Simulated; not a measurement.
# O8Rb4C2, r2SCAN: a self-consistent calculation at fixed positions

Program: an electronic-structure code (development build), plane waves with its own PAW datasets. The cell is a known structure type with other elements put in, then strained and with its atoms displaced. It was generated, and needn't be a real material.

## Input

Lengths are in Å, energies in eV and positions fractional. Keys for the starting density, mixing and convergence are left out.

```yaml
crystal:
  lattice:
    - [-0.125063, 6.307819, 0.050758]
    - [6.538463, -3.281668, -0.012622]
    - [3.436256, -0.125165, -7.046961]
  atoms:
    - { symbol: O, position: [0.093036, 0.164468, 0.659847] }
    - { symbol: O, position: [0.906467, 0.832917, 0.34795] }
    - { symbol: Rb, position: [0.50252, 0.028849, 0.752208] }
    - { symbol: Rb, position: [0.495734, 0.958427, 0.249766] }
    - { symbol: O, position: [0.370913, 0.277755, 0.91768] }
    - { symbol: O, position: [0.081339, 0.713258, 0.062671] }
    - { symbol: O, position: [0.625162, 0.717171, 0.069828] }
    - { symbol: O, position: [0.938554, 0.291644, 0.917999] }
    - { symbol: O, position: [0.324197, 0.682432, 0.602929] }
    - { symbol: O, position: [0.654903, 0.325254, 0.357592] }
    - { symbol: C, position: [0.161193, 0.323431, 0.777827] }
    - { symbol: C, position: [0.854187, 0.645418, 0.236801] }
    - { symbol: Rb, position: [0.852532, 0.712427, 0.726378] }
    - { symbol: Rb, position: [0.183333, 0.325083, 0.248153] }
kpoints:
  mp_grid: { grid: [4, 3, 3], shift: [0.5, 0.0, 0.5] }
magnetization:
  spin_polarized: false
scf:
  occupations: { method: fermi_dirac }
  lower_state_search: "off"
hamiltonian:
  pseudopotentials: { kind: paw }
  xc: r2scan
total_charge: -1
basis:
  ecutwfc: 500
```

## Result

- Free energy: -18141.5553 eV per cell, -1295.8254 eV per atom (its zero depends on the PAW datasets)
- Energy extrapolated to zero smearing: -18141.2310 eV per cell
- Valence electrons: 93
- k-points at the start of the run: 18
- Spin: not polarised

Electrons near each atom are the smooth valence density's integral over a sphere (radii in Å: O 0.95, Rb 1.40, C 1.06). The spheres may overlap, only waves up to 11 Å⁻¹ are summed, and the values aren't ionic charges.

| Atom | Electrons |
|---|---|
| O 1 | 5.49 |
| O 2 | 5.40 |
| Rb 3 | 7.48 |
| Rb 4 | 7.49 |
| O 5 | 5.41 |
| O 6 | 5.41 |
| O 7 | 5.33 |
| O 8 | 5.44 |
| O 9 | 5.35 |
| O 10 | 5.39 |
| C 11 | 3.28 |
| C 12 | 3.07 |
| Rb 13 | 7.48 |
| Rb 14 | 7.48 |

Long-wave Fourier components of the smooth valence density, as its integral over the cell times exp(-iG·r), in electrons:

| h k l | d, Å | Re | Im |
|---|---|---|---|
| 0 0 1 | 7.053 | 5.98 | 0.04 |
| 0 1 1 | 5.939 | 2.33 | 0.70 |
| 0 1 0 | 5.825 | 1.25 | 0.97 |
| 1 -1 0 | 5.611 | 3.84 | -0.19 |
| 1 0 0 | 5.479 | 2.77 | -2.11 |
| 1 -1 -1 | 4.968 | 4.58 | -0.06 |
| 1 0 1 | 4.793 | 7.35 | 1.71 |
| 1 -1 1 | 3.978 | -3.91 | 1.55 |
| 1 0 -1 | 3.975 | -6.00 | -2.84 |
| 0 1 2 | 3.851 | 10.0 | 3.68 |
| 0 1 -1 | 3.758 | -9.80 | -3.82 |
| 1 -2 -1 | 3.611 | -7.58 | 0.93 |
| 0 0 2 | 3.526 | -16.1 | 0.29 |
| 1 1 1 | 3.475 | -4.48 | -1.79 |

This state isn't known to be the ground state.
